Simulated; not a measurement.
# Si2Sn4S8Br2, r2SCAN: a self-consistent calculation at fixed positions

Program: an electronic-structure code (development build), plane waves with its own PAW datasets. The cell is a known structure type with other elements put in, then strained and with its atoms displaced. It was generated, and needn't be a real material.

## Input

Lengths are in Å, energies in eV and positions fractional. Keys for the starting density, mixing and convergence are left out.

```yaml
crystal:
  lattice:
    - [0.026639, 4.062743, 0.016084]
    - [9.832171, -1.961874, 0.022915]
    - [-4.324147, 1.958612, -9.95438]
  atoms:
    - { symbol: Si, position: [0.328167, 0.104292, 0.435154] }
    - { symbol: Si, position: [0.667552, 0.897716, 0.569825] }
    - { symbol: Sn, position: [0.05165, 0.302926, 0.213829] }
    - { symbol: Sn, position: [0.966265, 0.685038, 0.781802] }
    - { symbol: Sn, position: [0.69701, 0.313243, 0.905937] }
    - { symbol: Sn, position: [0.321357, 0.69097, 0.093541] }
    - { symbol: S, position: [0.223455, 0.080315, 0.651024] }
    - { symbol: S, position: [0.796624, 0.928886, 0.346862] }
    - { symbol: S, position: [0.336724, 0.50601, 0.865166] }
    - { symbol: S, position: [0.668549, 0.48664, 0.130364] }
    - { symbol: S, position: [0.093476, 0.175826, 0.974376] }
    - { symbol: S, position: [0.902833, 0.820475, 0.026637] }
    - { symbol: S, position: [0.46787, 0.131806, 0.213538] }
    - { symbol: S, position: [0.557791, 0.866897, 0.787983] }
    - { symbol: Br, position: [0.907216, 0.333732, 0.538975] }
    - { symbol: Br, position: [0.10926, 0.670755, 0.464925] }
kpoints:
  mp_grid: { grid: [5, 2, 2], shift: [0.0, 0.0, 0.5] }
magnetization:
  spin_polarized: false
scf:
  occupations: { method: fermi_dirac, width: 0.0124 }
  lower_state_search: "off"
hamiltonian:
  pseudopotentials: { kind: paw }
  xc: r2scan
basis:
  ecutwfc: 500
```

## Result

- Free energy: -38267.9564 eV per cell, -2391.7473 eV per atom (its zero depends on the PAW datasets)
- Energy extrapolated to zero smearing: -38267.9509 eV per cell
- Valence electrons: 126
- k-points at the start of the run: 10
- Spin: not polarised

Electrons near each atom are the smooth valence density's integral over a sphere (radii in Å: Si 1.40, Sn 1.40, S 1.32, Br 1.40). The spheres may overlap, only waves up to 11 Å⁻¹ are summed, and the values aren't ionic charges.

| Atom | Electrons |
|---|---|
| Si 1 | 2.82 |
| Si 2 | 2.77 |
| Sn 3 | 12.13 |
| Sn 4 | 12.08 |
| Sn 5 | 12.14 |
| Sn 6 | 12.12 |
| S 7 | 5.16 |
| S 8 | 5.14 |
| S 9 | 5.31 |
| S 10 | 5.33 |
| S 11 | 5.32 |
| S 12 | 5.31 |
| S 13 | 5.20 |
| S 14 | 5.18 |
| Br 15 | 5.99 |
| Br 16 | 5.99 |

Long-wave Fourier components of the smooth valence density, as its integral over the cell times exp(-iG·r), in electrons:

| h k l | d, Å | Re | Im |
|---|---|---|---|
| 0 0 1 | 9.948 | 23.1 | 0.38 |
| 0 1 0 | 9.014 | -8.98 | -0.61 |
| 0 1 -1 | 8.624 | -3.30 | 1.19 |
| 0 1 1 | 5.646 | -23.6 | -1.48 |
| 0 1 -2 | 5.361 | -5.13 | 0.44 |
| 0 0 2 | 4.974 | -2.78 | -0.88 |
| 0 2 -1 | 4.915 | -16.4 | -0.41 |
| 0 2 0 | 4.507 | -27.2 | -0.66 |
| 0 2 -2 | 4.312 | 6.20 | -0.34 |
| 1 0 0 | 3.968 | 13.7 | -0.40 |
| 1 -1 1 | 3.940 | 17.2 | -1.03 |
| 1 0 1 | 3.824 | -14.3 | 1.49 |
| 1 -1 0 | 3.821 | -11.6 | 1.06 |
| 0 1 2 | 3.762 | 2.69 | 0.09 |

This state isn't known to be the ground state.
